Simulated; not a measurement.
# P3Ag2, r2SCAN: a self-consistent calculation at fixed positions

Program: an electronic-structure code (development build), plane waves with its own PAW datasets. The system is an isolated atom, molecule or cluster in a periodic box.

## Input

Lengths are in Å, energies in eV and positions fractional. Keys for the starting density, mixing and convergence are left out.

```yaml
crystal:
  lattice:
    - [14.101577, 0.0, 0.0]
    - [0.0, 14.101577, 0.0]
    - [0.0, 0.0, 14.101577]
  atoms:
    - { symbol: P, position: [0.531175108, 0.382536075, 0.408494565] }
    - { symbol: P, position: [0.531175108, 0.617463925, 0.408494565] }
    - { symbol: Ag, position: [0.64765361, 0.5, 0.597239668] }
    - { symbol: P, position: [0.5, 0.5, 0.5] }
    - { symbol: Ag, position: [0.318838245, 0.5, 0.518252629] }
kpoints:
  mp_grid: { grid: [1, 1, 1], shift: [0.0, 0.0, 0.0] }
magnetization:
  spin_polarized: true
scf:
  occupations: { method: fermi_dirac }
hamiltonian:
  pseudopotentials: { kind: paw }
  xc: r2scan
basis:
  ecutwfc: 500
```

## Result

- Free energy: -17477.3492 eV per cell, -3495.4698 eV per atom (its zero depends on the PAW datasets)
- Energy extrapolated to zero smearing: -17477.2831 eV per cell
- Valence electrons: 53
- k-points at the start of the run: 1 (the crystal's symmetry wasn't imposed)
- Spin: collinear
- Total spin moment of the cell: about 1.0 μB

Electrons near each atom are the smooth valence density's integral over a sphere (radii in Å: P 1.39, Ag 1.40). The spheres may overlap, only waves up to 11 Å⁻¹ are summed, and the values aren't ionic charges. The spin moments are the program's own, from other spheres that don't overlap.

| Atom | Electrons | Spin moment, μB |
|---|---|---|
| P 1 | 4.17 | 0.53 |
| P 2 | 4.19 | -0.47 |
| Ag 3 | 17.87 | 0.05 |
| P 4 | 4.80 | 0.02 |
| Ag 5 | 17.86 | 0.08 |

Long-wave Fourier components of the smooth valence density, as its integral over the cell times exp(-iG·r), in electrons:

| h k l | d, Å | Re | Im |
|---|---|---|---|
| 0 0 1 | 14.102 | -46.4 | 7.41 |
| 0 1 0 | 14.102 | -48.9 | 0.01 |
| 1 0 0 | 14.102 | -33.2 | -0.15 |
| 0 1 1 | 9.971 | 43.1 | -8.73 |
| 0 1 -1 | 9.971 | 43.1 | 8.72 |
| 1 0 1 | 9.971 | 23.2 | 0.79 |
| 1 0 -1 | 9.971 | 34.0 | 5.17 |
| 1 1 0 | 9.971 | 29.7 | 0.65 |
| 1 -1 0 | 9.971 | 29.8 | 0.68 |
| 1 1 1 | 8.142 | -20.3 | 0.19 |
| 1 1 -1 | 8.142 | -31.4 | -6.84 |
| 1 -1 1 | 8.142 | -20.3 | 0.16 |
| 1 -1 -1 | 8.142 | -31.4 | -6.86 |
| 0 0 2 | 7.051 | 30.5 | -12.7 |

This state isn't known to be the ground state.
